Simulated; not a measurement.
# Mg4Li4N4, PBE: a self-consistent calculation at fixed positions

Program: an electronic-structure code (development build), plane waves with its own PAW datasets. The cell is a slab in vacuum. It was generated, and needn't be a real material.

## Input

Lengths are in Å, energies in eV and positions fractional. Keys for the starting density, mixing and convergence are left out.

```yaml
crystal:
  lattice:
    - [7.155532, 0.0, 0.0]
    - [-0.096127, -5.000672, 0.0]
    - [0.0, 0.0, 16.316153]
  atoms:
    - { symbol: Mg, position: [0.171944, 0.027639, 0.164415] }
    - { symbol: Mg, position: [0.342859, 0.519016, 0.061263] }
    - { symbol: Mg, position: [0.649882, 0.510533, 0.160442] }
    - { symbol: Mg, position: [0.839114, 0.989396, 0.04545] }
    - { symbol: Li, position: [0.11817, 0.537403, 0.157201] }
    - { symbol: Li, position: [0.406614, 0.025797, 0.04833] }
    - { symbol: Li, position: [0.599022, 0.9592, 0.167605] }
    - { symbol: Li, position: [0.931602, 0.46484, 0.06592] }
    - { symbol: "N", position: [0.383378, 0.235633, 0.180204] }
    - { symbol: "N", position: [0.110624, 0.818869, 0.057924] }
    - { symbol: "N", position: [0.879348, 0.232886, 0.151328] }
    - { symbol: "N", position: [0.619779, 0.782634, 0.059097] }
kpoints:
  mp_grid: { grid: [3, 4, 1], shift: [0.0, 0.5, 0.0] }
magnetization:
  spin_polarized: false
scf:
  occupations: { method: fermi_dirac }
  lower_state_search: "off"
hamiltonian:
  pseudopotentials: { kind: paw }
  xc: pbe
basis:
  ecutwfc: 420
```

## Result

- Free energy: -10048.6227 eV per cell, -837.3852 eV per atom (its zero depends on the PAW datasets)
- Energy extrapolated to zero smearing: -10048.6146 eV per cell
- Valence electrons: 72
- k-points at the start of the run: 6
- Spin: not polarised

Electrons near each atom are the smooth valence density's integral over a sphere (radii in Å: Mg 1.40, Li 1.40, N 1.02). The spheres may overlap, only waves up to 11 Å⁻¹ are summed, and the values aren't ionic charges.

| Atom | Electrons |
|---|---|
| Mg 1 | 9.64 |
| Mg 2 | 9.03 |
| Mg 3 | 9.14 |
| Mg 4 | 9.55 |
| Li 5 | 3.05 |
| Li 6 | 3.09 |
| Li 7 | 3.20 |
| Li 8 | 3.43 |
| N 9 | 4.68 |
| N 10 | 4.69 |
| N 11 | 4.70 |
| N 12 | 4.78 |

Long-wave Fourier components of the smooth valence density, as its integral over the cell times exp(-iG·r), in electrons:

| h k l | d, Å | Re | Im |
|---|---|---|---|
| 0 0 1 | 16.316 | 51.6 | -42.4 |
| 0 0 2 | 8.158 | 10.3 | -51.7 |
| 1 0 0 | 7.154 | -1.15 | -0.87 |
| 1 0 1 | 6.552 | -1.43 | 1.97 |
| 1 0 -1 | 6.552 | 1.74 | -1.30 |
| 0 0 3 | 5.439 | -15.6 | -29.4 |
| 1 0 2 | 5.379 | 1.22 | 2.93 |
| 1 0 -2 | 5.379 | 3.00 | 1.43 |
| 0 1 0 | 5.001 | 3.74 | 0.39 |
| 0 1 1 | 4.781 | -1.50 | 3.61 |
| 0 1 -1 | 4.781 | 7.87 | 5.42 |
| 1 0 3 | 4.330 | 2.80 | 0.67 |
| 1 0 -3 | 4.330 | 0.90 | 3.49 |
| 0 1 2 | 4.263 | 0.99 | 10.7 |

This state isn't known to be the ground state.
